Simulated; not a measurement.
# AuCrS2, PBE: a self-consistent calculation at fixed positions

Program: an electronic-structure code (development build), plane waves with its own PAW datasets. The cell matches entry 1510099 of the Crystallography Open Database, at 0.973 times its volume per atom.

## Input

Lengths are in Å, energies in eV and positions fractional. Keys for the starting density, mixing and convergence are left out.

```yaml
crystal:
  lattice:
    - [1.725069, 2.987908, 0.0]
    - [-1.725069, 2.987908, 0.0]
    - [-1.725069, 0.995966, 7.088255]
  atoms:
    - { symbol: Au, position: [0.8327, 0.3346, 0.4982] }
    - { symbol: Cr, position: [0.3333, 0.3334, 0.9999] }
    - { symbol: S, position: [0.9403, 0.1194, 0.821] }
    - { symbol: S, position: [0.7253, 0.5494, 0.176] }
kpoints:
  mp_grid: { grid: [6, 6, 3], shift: [0.0, 0.0, 0.5] }
magnetization:
  spin_polarized: false
scf:
  occupations: { method: fermi_dirac }
  lower_state_search: "off"
hamiltonian:
  pseudopotentials: { kind: paw }
  xc: pbe
basis:
  ecutwfc: 420
```

## Result

- Free energy: -18332.3342 eV per cell, -4583.0836 eV per atom (its zero depends on the PAW datasets)
- Energy extrapolated to zero smearing: -18332.2391 eV per cell
- Valence electrons: 45
- k-points at the start of the run: 34
- Spin: not polarised

Electrons near each atom are the smooth valence density's integral over a sphere (radii in Å: Au 1.40, Cr 1.40, S 1.32). The spheres may overlap, only waves up to 11 Å⁻¹ are summed, and the values aren't ionic charges.

| Atom | Electrons |
|---|---|
| Au 1 | 17.91 |
| Cr 2 | 13.67 |
| S 3 | 5.57 |
| S 4 | 5.58 |

Long-wave Fourier components of the smooth valence density, as its integral over the cell times exp(-iG·r), in electrons:

| h k l | d, Å | Re | Im |
|---|---|---|---|
| 0 0 1 | 7.088 | 0.08 | -0.14 |
| 0 0 2 | 3.544 | 19.6 | 0.24 |
| 1 0 0 | 2.959 | 3.03 | 5.36 |
| 1 1 0 | 2.959 | 3.03 | -5.36 |
| 0 1 1 | 2.959 | 3.03 | 5.35 |
| 1 0 -1 | 2.877 | -10.8 | -18.5 |
| 1 1 1 | 2.877 | -10.8 | 18.5 |
| 0 1 0 | 2.877 | -10.8 | -18.5 |
| 1 0 1 | 2.605 | -7.42 | -13.1 |
| 1 1 -1 | 2.605 | -7.42 | 13.1 |
| 0 1 2 | 2.605 | -7.42 | -13.1 |
| 0 1 -1 | 2.445 | -0.77 | -1.59 |
| 1 0 -2 | 2.445 | -0.78 | -1.59 |
| 1 1 2 | 2.445 | -0.78 | 1.59 |

This state isn't known to be the ground state.
